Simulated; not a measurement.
# RhAu3NGe2Al2Tm, r2SCAN: a self-consistent calculation at fixed positions

Program: an electronic-structure code (development build), plane waves with its own PAW datasets. The cell is a stack of two films. It was generated, and needn't be a real material.

## Input

Lengths are in Å, energies in eV and positions fractional. Keys for the starting density, mixing and convergence are left out.

```yaml
crystal:
  lattice:
    - [4.092372, -0.02019, 0.023333]
    - [-0.030418, 6.203607, 0.076481]
    - [0.04246, 0.092378, 7.442961]
  atoms:
    - { symbol: Rh, position: [0.862506, 0.1066, 0.098275] }
    - { symbol: Au, position: [0.356679, 0.84041, 0.27655] }
    - { symbol: Au, position: [0.364378, 0.347298, 0.274782] }
    - { symbol: Au, position: [0.847892, 0.59022, 0.089711] }
    - { symbol: "N", position: [0.361238, 0.598113, 0.098726] }
    - { symbol: Ge, position: [0.432094, 0.676138, 0.533035] }
    - { symbol: Ge, position: [0.931408, 0.154971, 0.698124] }
    - { symbol: Al, position: [0.444075, 0.067231, 0.53244] }
    - { symbol: Al, position: [0.943989, 0.778093, 0.700299] }
    - { symbol: Tm, position: [0.440646, 0.426969, 0.860461] }
kpoints:
  mp_grid: { grid: [5, 3, 3], shift: [0.0, 0.5, 0.5] }
magnetization:
  spin_polarized: false
scf:
  occupations: { method: fermi_dirac, width: 0.015 }
  lower_state_search: standard
hamiltonian:
  pseudopotentials: { kind: paw }
  xc: r2scan
basis:
  ecutwfc: 500
```

## Result

- Free energy: -68894.5883 eV per cell, -6889.4588 eV per atom (its zero depends on the PAW datasets)
- Energy extrapolated to zero smearing: -68894.5818 eV per cell
- Valence electrons: 136
- k-points at the start of the run: 23
- Spin: not polarised

Electrons near each atom are the smooth valence density's integral over a sphere (radii in Å: Rh 1.40, Au 1.40, N 1.02, Ge 1.40, Al 1.40, Tm 1.40). The spheres may overlap, only waves up to 11 Å⁻¹ are summed, and the values aren't ionic charges.

| Atom | Electrons |
|---|---|
| Rh 1 | 15.93 |
| Au 2 | 18.30 |
| Au 3 | 18.04 |
| Au 4 | 18.19 |
| N 5 | 5.16 |
| Ge 6 | 13.56 |
| Ge 7 | 13.18 |
| Al 8 | 2.46 |
| Al 9 | 2.21 |
| Tm 10 | 21.11 |

Long-wave Fourier components of the smooth valence density, as its integral over the cell times exp(-iG·r), in electrons:

| h k l | d, Å | Re | Im |
|---|---|---|---|
| 0 0 1 | 7.441 | 19.5 | -21.5 |
| 0 1 0 | 6.202 | -21.3 | -4.59 |
| 0 1 1 | 4.823 | -0.95 | -15.2 |
| 0 1 -1 | 4.707 | -27.7 | -6.40 |
| 1 0 0 | 4.092 | -21.2 | -10.1 |
| 0 0 2 | 3.720 | -16.4 | -13.6 |
| 1 0 1 | 3.603 | 0.95 | 22.0 |
| 1 0 -1 | 3.568 | 19.8 | 11.8 |
| 1 -1 0 | 3.431 | 18.9 | 20.5 |
| 1 1 0 | 3.400 | 31.7 | -0.10 |
| 0 1 2 | 3.226 | -0.72 | 3.97 |
| 0 1 -2 | 3.156 | -14.4 | 28.9 |
| 1 -1 -1 | 3.121 | 17.9 | -25.6 |
| 1 1 1 | 3.120 | -4.68 | 28.4 |

This state isn't known to be the ground state.
